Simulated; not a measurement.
# P4K4Pd2, PBE: a self-consistent calculation at fixed positions

Program: an electronic-structure code (development build), plane waves with its own PAW datasets. The cell is a slab in vacuum. It was generated, and needn't be a real material.

## Input

Lengths are in Å, energies in eV and positions fractional. Keys for the starting density, mixing and convergence are left out.

```yaml
crystal:
  lattice:
    - [6.544414, 0.0, 0.0]
    - [3.699102, 9.139914, 0.0]
    - [0.0, 0.0, 14.492191]
  atoms:
    - { symbol: P, position: [0.181129, 0.007359, 0.169508] }
    - { symbol: P, position: [0.623468, 0.479472, 0.190322] }
    - { symbol: P, position: [0.933465, 0.49057, 0.190899] }
    - { symbol: P, position: [0.83526, 0.002479, 0.165565] }
    - { symbol: K, position: [0.404206, 0.224683, 0.036977] }
    - { symbol: K, position: [0.385276, 0.259003, 0.312006] }
    - { symbol: Pd, position: [0.869036, 0.240854, 0.179892] }
    - { symbol: Pd, position: [4.2e-05, 0.019427, 0.011319] }
    - { symbol: K, position: [0.558385, 0.871763, 0.230251] }
    - { symbol: K, position: [0.215656, 0.585956, 0.120233] }
kpoints:
  mp_grid: { grid: [3, 2, 1], shift: [0.0, 0.0, 0.0] }
magnetization:
  spin_polarized: false
scf:
  occupations: { method: methfessel_paxton, width: 0.0164 }
  lower_state_search: "off"
hamiltonian:
  pseudopotentials: { kind: paw }
  xc: pbe
basis:
  ecutwfc: 420
```

## Result

- Free energy: -23118.2909 eV per cell, -2311.8291 eV per atom (its zero depends on the PAW datasets)
- Energy extrapolated to zero smearing: -23118.2913 eV per cell
- Valence electrons: 92
- k-points at the start of the run: 4
- Spin: not polarised

Electrons near each atom are the smooth valence density's integral over a sphere (radii in Å: P 1.39, K 1.40, Pd 1.40). The spheres may overlap, only waves up to 11 Å⁻¹ are summed, and the values aren't ionic charges.

| Atom | Electrons |
|---|---|
| P 1 | 4.56 |
| P 2 | 4.74 |
| P 3 | 4.59 |
| P 4 | 4.50 |
| K 5 | 7.80 |
| K 6 | 7.80 |
| Pd 7 | 17.37 |
| Pd 8 | 17.11 |
| K 9 | 8.00 |
| K 10 | 7.98 |

Long-wave Fourier components of the smooth valence density, as its integral over the cell times exp(-iG·r), in electrons:

| h k l | d, Å | Re | Im |
|---|---|---|---|
| 0 0 1 | 14.492 | 46.2 | -59.4 |
| 0 1 0 | 9.140 | 17.5 | -26.3 |
| 0 1 1 | 7.731 | -1.52 | -12.7 |
| 0 1 -1 | 7.731 | 32.5 | -8.45 |
| 0 0 2 | 7.246 | -10.8 | -36.5 |
| 1 1 0 | 6.249 | 17.7 | -1.83 |
| 1 0 0 | 6.066 | 14.6 | 2.51 |
| 1 1 1 | 5.738 | 14.9 | -4.90 |
| 1 1 -1 | 5.738 | 25.3 | 4.39 |
| 0 1 2 | 5.678 | 6.53 | 2.54 |
| 0 1 -2 | 5.678 | 19.2 | 2.99 |
| 1 0 1 | 5.596 | 25.3 | -3.09 |
| 1 0 -1 | 5.596 | 12.2 | 2.16 |
| 0 0 3 | 4.831 | -8.17 | 3.10 |

This state isn't known to be the ground state.
